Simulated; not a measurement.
# Fe2Ge2ErS4La2, a composed functional: a self-consistent calculation at fixed positions

Program: an electronic-structure code (development build), plane waves with its own PAW datasets. The cell is a stack of two films. It was generated, and needn't be a real material.

## Input

Lengths are in Å, energies in eV and positions fractional. Keys for the starting density, mixing and convergence are left out.

```yaml
crystal:
  lattice:
    - [4.071694, 0.090263, 0.042111]
    - [0.090263, 3.958716, -0.074681]
    - [0.148139, -0.262716, 14.25552]
  atoms:
    - { symbol: Fe, position: [0.472072, 0.347349, 0.140424] }
    - { symbol: Fe, position: [0.958491, 0.892982, 0.146172] }
    - { symbol: Ge, position: [0.956629, 0.39726, 0.045425] }
    - { symbol: Ge, position: [0.418451, 0.893707, 0.216627] }
    - { symbol: Er, position: [0.98744, 0.418321, 0.305524] }
    - { symbol: S, position: [0.868486, 0.76429, 0.919087] }
    - { symbol: S, position: [0.362374, 0.257937, 0.915187] }
    - { symbol: S, position: [0.366837, 0.770314, 0.692443] }
    - { symbol: S, position: [0.877323, 0.256906, 0.538802] }
    - { symbol: La, position: [0.381109, 0.756592, 0.474749] }
    - { symbol: La, position: [0.885644, 0.259936, 0.749949] }
  symmetry: { detect: false, time_reversal: true }
kpoints:
  mp_grid: { grid: [5, 5, 2], shift: [0.0, 0.0, 0.5] }
magnetization:
  spin_polarized: true
scf:
  occupations: { method: fermi_dirac }
  lower_state_search: "off"
hamiltonian:
  pseudopotentials: { kind: paw }
  xc:
    exchange: { pbe: { weight: 1.0, kappa: 1.216, mu: 0.13 } }
    correlation: { lda: 1.0 }
basis:
  ecutwfc: 420
```

## Result

- Free energy: -45640.3373 eV per cell, -4149.1216 eV per atom (its zero depends on the PAW datasets)
- Energy extrapolated to zero smearing: -45640.1357 eV per cell
- Valence electrons: 128
- k-points at the start of the run: 25
- Spin: collinear
- Total spin moment of the cell: about 4.4 μB

Electrons near each atom are the smooth valence density's integral over a sphere (radii in Å: Fe 1.40, Ge 1.40, Er 1.40, S 1.32, La 1.40). The spheres may overlap, only waves up to 11 Å⁻¹ are summed, and the values aren't ionic charges. The spin moments are the program's own, from other spheres that don't overlap.

| Atom | Electrons | Spin moment, μB |
|---|---|---|
| Fe 1 | 15.99 | 1.26 |
| Fe 2 | 16.03 | 1.16 |
| Ge 3 | 13.15 | -0.04 |
| Ge 4 | 13.67 | -0.03 |
| Er 5 | 20.02 | 2.34 |
| S 6 | 5.22 | 0.00 |
| S 7 | 5.19 | 0.00 |
| S 8 | 5.41 | 0.00 |
| S 9 | 5.38 | 0.00 |
| La 10 | 8.27 | -0.08 |
| La 11 | 8.19 | 0.00 |

Long-wave Fourier components of the smooth valence density, as its integral over the cell times exp(-iG·r), in electrons:

| h k l | d, Å | Re | Im |
|---|---|---|---|
| 0 0 1 | 14.245 | 20.3 | -40.8 |
| 0 0 2 | 7.123 | -17.7 | -22.8 |
| 0 0 3 | 4.748 | -14.2 | -2.56 |
| 1 0 0 | 4.068 | 18.0 | -0.64 |
| 0 1 0 | 3.954 | -11.6 | -10.5 |
| 1 0 1 | 3.934 | -0.16 | -1.96 |
| 1 0 -1 | 3.889 | 9.03 | 10.2 |
| 0 1 -1 | 3.848 | 0.32 | -12.5 |
| 0 1 1 | 3.773 | -0.99 | -1.72 |
| 1 0 2 | 3.566 | 0.76 | 11.3 |
| 0 0 4 | 3.561 | 0.37 | 3.04 |
| 0 1 -2 | 3.514 | -5.86 | 9.33 |
| 1 0 -2 | 3.499 | 0.25 | -4.85 |
| 0 1 2 | 3.402 | -4.08 | -11.0 |

This state isn't known to be the ground state. An open f shell has many self-consistent states, and a run often ends in a higher one.
